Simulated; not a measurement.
# B2Rb6P4, r2SCAN: a self-consistent calculation at fixed positions

Program: an electronic-structure code (development build), plane waves with its own PAW datasets. The cell is strained, with displaced atoms. It was generated, and needn't be a real material.

## Input

Lengths are in Å, energies in eV and positions fractional. Keys for the starting density, mixing and convergence are left out.

```yaml
crystal:
  lattice:
    - [4.756624, 4.552733, -0.053882]
    - [4.751781, -4.54773, -0.068539]
    - [3.407611, -0.012273, -8.546419]
  atoms:
    - { symbol: B, position: [0.229637, 0.792525, 0.751123] }
    - { symbol: B, position: [0.800714, 0.217266, 0.249561] }
    - { symbol: Rb, position: [0.153192, 0.842414, 0.249021] }
    - { symbol: Rb, position: [0.834808, 0.160687, 0.748355] }
    - { symbol: P, position: [0.107543, 0.660771, 0.631239] }
    - { symbol: P, position: [0.347612, 0.902595, 0.853316] }
    - { symbol: P, position: [0.881988, 0.338613, 0.367466] }
    - { symbol: P, position: [0.66021, 0.098518, 0.152166] }
    - { symbol: Rb, position: [0.343475, 0.238226, 0.481984] }
    - { symbol: Rb, position: [0.760348, 0.648221, 0.026819] }
    - { symbol: Rb, position: [0.645393, 0.753954, 0.523779] }
    - { symbol: Rb, position: [0.251955, 0.34994, 0.974736] }
kpoints:
  mp_grid: { grid: [3, 3, 2], shift: [0.5, 0.0, 0.5] }
magnetization:
  spin_polarized: false
scf:
  occupations: { method: fermi_dirac }
  lower_state_search: "off"
hamiltonian:
  pseudopotentials: { kind: paw }
  xc: r2scan
basis:
  ecutwfc: 500
```

## Result

- Free energy: -23023.6363 eV per cell, -1918.6364 eV per atom (its zero depends on the PAW datasets)
- Energy extrapolated to zero smearing: -23023.6363 eV per cell
- Valence electrons: 80
- k-points at the start of the run: 9
- Spin: not polarised

Electrons near each atom are the smooth valence density's integral over a sphere (radii in Å: B 1.15, Rb 1.40, P 1.39). The spheres may overlap, only waves up to 11 Å⁻¹ are summed, and the values aren't ionic charges.

| Atom | Electrons |
|---|---|
| B 1 | 3.05 |
| B 2 | 3.17 |
| Rb 3 | 7.47 |
| Rb 4 | 7.47 |
| P 5 | 4.53 |
| P 6 | 4.83 |
| P 7 | 4.80 |
| P 8 | 4.70 |
| Rb 9 | 7.49 |
| Rb 10 | 7.48 |
| Rb 11 | 7.49 |
| Rb 12 | 7.48 |

Long-wave Fourier components of the smooth valence density, as its integral over the cell times exp(-iG·r), in electrons:

| h k l | d, Å | Re | Im |
|---|---|---|---|
| 0 0 1 | 8.502 | -0.92 | 0.08 |
| 1 0 0 | 6.328 | 2.71 | 0.23 |
| 0 1 0 | 6.314 | 3.65 | -0.17 |
| 0 1 1 | 5.913 | -4.01 | 0.03 |
| 1 0 1 | 5.907 | 4.86 | -1.04 |
| 1 1 1 | 4.705 | 0.01 | 0.39 |
| 1 -1 0 | 4.550 | -2.59 | -0.37 |
| 1 0 -1 | 4.520 | -0.80 | 1.07 |
| 0 1 -1 | 4.507 | -0.66 | 0.09 |
| 1 1 0 | 4.393 | -2.72 | -0.40 |
| 0 0 2 | 4.251 | 4.22 | -0.61 |
| 0 1 2 | 4.090 | -6.45 | 0.19 |
| 1 0 2 | 4.082 | -5.50 | -0.96 |
| 1 -1 -1 | 4.017 | 8.10 | -0.05 |

This state isn't known to be the ground state.
